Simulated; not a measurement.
# PaNa3F8, a composed functional: a self-consistent calculation at fixed positions

Program: an electronic-structure code (development build), plane waves with its own PAW datasets. The cell is strained, with displaced atoms. It was generated, and needn't be a real material.

## Input

Lengths are in Å, energies in eV and positions fractional. Keys for the starting density, mixing and convergence are left out.

```yaml
crystal:
  lattice:
    - [-0.030609, 5.373305, -0.062769]
    - [5.362594, -0.030609, -0.005625]
    - [2.67161, 2.734026, -5.486073]
  atoms:
    - { symbol: Pa, position: [0.007891, 0.001277, 0.994832] }
    - { symbol: Na, position: [0.754125, 0.264355, 0.491981] }
    - { symbol: Na, position: [0.251651, 0.747087, 0.490606] }
    - { symbol: F, position: [0.342088, 0.36047, 0.77844] }
    - { symbol: F, position: [0.368876, 0.889022, 0.767865] }
    - { symbol: F, position: [0.883516, 0.868873, 0.765651] }
    - { symbol: F, position: [0.881868, 0.345395, 0.77799] }
    - { symbol: F, position: [0.643543, 0.131454, 0.221961] }
    - { symbol: F, position: [0.65083, 0.651479, 0.234252] }
    - { symbol: F, position: [0.137735, 0.654681, 0.220605] }
    - { symbol: F, position: [0.118835, 0.110607, 0.23099] }
    - { symbol: Na, position: [0.498534, 0.491241, 0.995743] }
kpoints:
  mp_grid: { grid: [4, 4, 4], shift: [0.5, 0.0, 0.0] }
magnetization:
  spin_polarized: false
scf:
  occupations: { method: fermi_dirac }
  lower_state_search: "off"
hamiltonian:
  pseudopotentials: { kind: paw }
  xc: { exchange: r2scan, correlation: pbesol }
basis:
  ecutwfc: 500
```

## Result

- Free energy: -24655.2548 eV per cell, -2054.6046 eV per atom (its zero depends on the PAW datasets)
- Energy extrapolated to zero smearing: -24655.2548 eV per cell
- Valence electrons: 96
- k-points at the start of the run: 32
- Spin: not polarised

Electrons near each atom are the smooth valence density's integral over a sphere (radii in Å: Pa 1.40, Na 1.40, F 0.96). The spheres may overlap, only waves up to 11 Å⁻¹ are summed, and the values aren't ionic charges.

| Atom | Electrons |
|---|---|
| Pa 1 | 9.79 |
| Na 2 | 8.29 |
| Na 3 | 8.33 |
| F 4 | 6.80 |
| F 5 | 6.79 |
| F 6 | 6.77 |
| F 7 | 6.80 |
| F 8 | 6.78 |
| F 9 | 6.79 |
| F 10 | 6.79 |
| F 11 | 6.79 |
| Na 12 | 8.41 |

Long-wave Fourier components of the smooth valence density, as its integral over the cell times exp(-iG·r), in electrons:

| h k l | d, Å | Re | Im |
|---|---|---|---|
| 0 0 1 | 5.451 | 8.53 | -0.38 |
| 1 0 1 | 4.864 | 3.13 | -0.21 |
| 0 1 1 | 4.816 | 4.19 | -1.42 |
| 0 1 0 | 4.807 | 3.09 | -0.14 |
| 1 0 0 | 4.775 | 3.24 | -0.91 |
| 1 -1 0 | 3.817 | -0.66 | -0.58 |
| 1 1 1 | 3.774 | -0.53 | -1.23 |
| 1 -1 1 | 3.149 | 23.5 | 0.96 |
| 1 1 2 | 3.129 | 26.8 | 1.07 |
| 1 -1 -1 | 3.105 | 25.5 | -1.22 |
| 1 1 0 | 3.077 | 25.3 | -0.66 |
| 1 0 2 | 3.043 | -3.61 | -0.20 |
| 0 1 2 | 3.011 | -4.31 | -2.30 |
| 0 1 -1 | 3.005 | -4.05 | -0.82 |

This state isn't known to be the ground state.
